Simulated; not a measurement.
# Ni8Tm2B2, PBE: a self-consistent calculation at fixed positions

Program: an electronic-structure code (development build), plane waves with its own PAW datasets. The cell is a slab in vacuum. It was generated, and needn't be a real material.

## Input

Lengths are in Å, energies in eV and positions fractional. Keys for the starting density, mixing and convergence are left out.

```yaml
crystal:
  lattice:
    - [4.903465, 0.0, 0.0]
    - [0.176545, 6.897558, 0.0]
    - [0.0, 0.0, 13.493868]
  atoms:
    - { symbol: Ni, position: [0.586472, 0.982498, 0.162995] }
    - { symbol: Ni, position: [0.060398, 0.975273, 0.272873] }
    - { symbol: Tm, position: [0.075207, 0.995472, 0.050942] }
    - { symbol: Ni, position: [0.58396, 0.280326, 0.055689] }
    - { symbol: Ni, position: [0.811719, 0.268984, 0.215321] }
    - { symbol: Ni, position: [0.306688, 0.272721, 0.216481] }
    - { symbol: Ni, position: [0.32152, 0.692526, 0.217057] }
    - { symbol: Ni, position: [0.807748, 0.689405, 0.221526] }
    - { symbol: Ni, position: [0.57986, 0.705634, 0.048871] }
    - { symbol: B, position: [0.573691, 0.494743, 0.160148] }
    - { symbol: B, position: [0.050368, 0.47795, 0.272059] }
    - { symbol: Tm, position: [0.075627, 0.492865, 0.053918] }
kpoints:
  mp_grid: { grid: [4, 3, 1], shift: [0.0, 0.5, 0.0] }
magnetization:
  spin_polarized: false
scf:
  occupations: { method: fermi_dirac }
  lower_state_search: "off"
hamiltonian:
  pseudopotentials: { kind: paw }
  xc: pbe
basis:
  ecutwfc: 420
```

## Result

- Free energy: -72848.7448 eV per cell, -6070.7287 eV per atom (its zero depends on the PAW datasets)
- Energy extrapolated to zero smearing: -72848.1694 eV per cell
- Valence electrons: 196
- k-points at the start of the run: 7
- Spin: not polarised

Electrons near each atom are the smooth valence density's integral over a sphere (radii in Å: Ni 1.38, Tm 1.40, B 1.15). The spheres may overlap, only waves up to 11 Å⁻¹ are summed, and the values aren't ionic charges.

| Atom | Electrons |
|---|---|
| Ni 1 | 17.66 |
| Ni 2 | 17.35 |
| Tm 3 | 20.83 |
| Ni 4 | 17.66 |
| Ni 5 | 17.94 |
| Ni 6 | 17.83 |
| Ni 7 | 17.89 |
| Ni 8 | 18.01 |
| Ni 9 | 17.57 |
| B 10 | 3.09 |
| B 11 | 2.71 |
| Tm 12 | 20.88 |

Long-wave Fourier components of the smooth valence density, as its integral over the cell times exp(-iG·r), in electrons:

| h k l | d, Å | Re | Im |
|---|---|---|---|
| 0 0 1 | 13.494 | 98.0 | -133 |
| 0 1 0 | 6.898 | 3.77 | 1.33 |
| 0 0 2 | 6.747 | -29.8 | -85.1 |
| 0 1 1 | 6.142 | -4.20 | -7.90 |
| 0 1 -1 | 6.142 | -6.21 | 6.12 |
| 1 0 0 | 4.902 | 6.76 | 1.29 |
| 0 1 2 | 4.823 | -12.9 | 1.50 |
| 0 1 -2 | 4.823 | -7.85 | -4.09 |
| 1 0 1 | 4.607 | -3.77 | -0.89 |
| 1 0 -1 | 4.607 | -6.01 | 8.62 |
| 0 0 3 | 4.498 | -8.58 | 8.19 |
| 1 1 0 | 4.045 | 7.34 | -2.81 |
| 1 0 2 | 3.966 | 4.34 | 14.6 |
| 1 0 -2 | 3.966 | -11.7 | -13.9 |

This state isn't known to be the ground state.
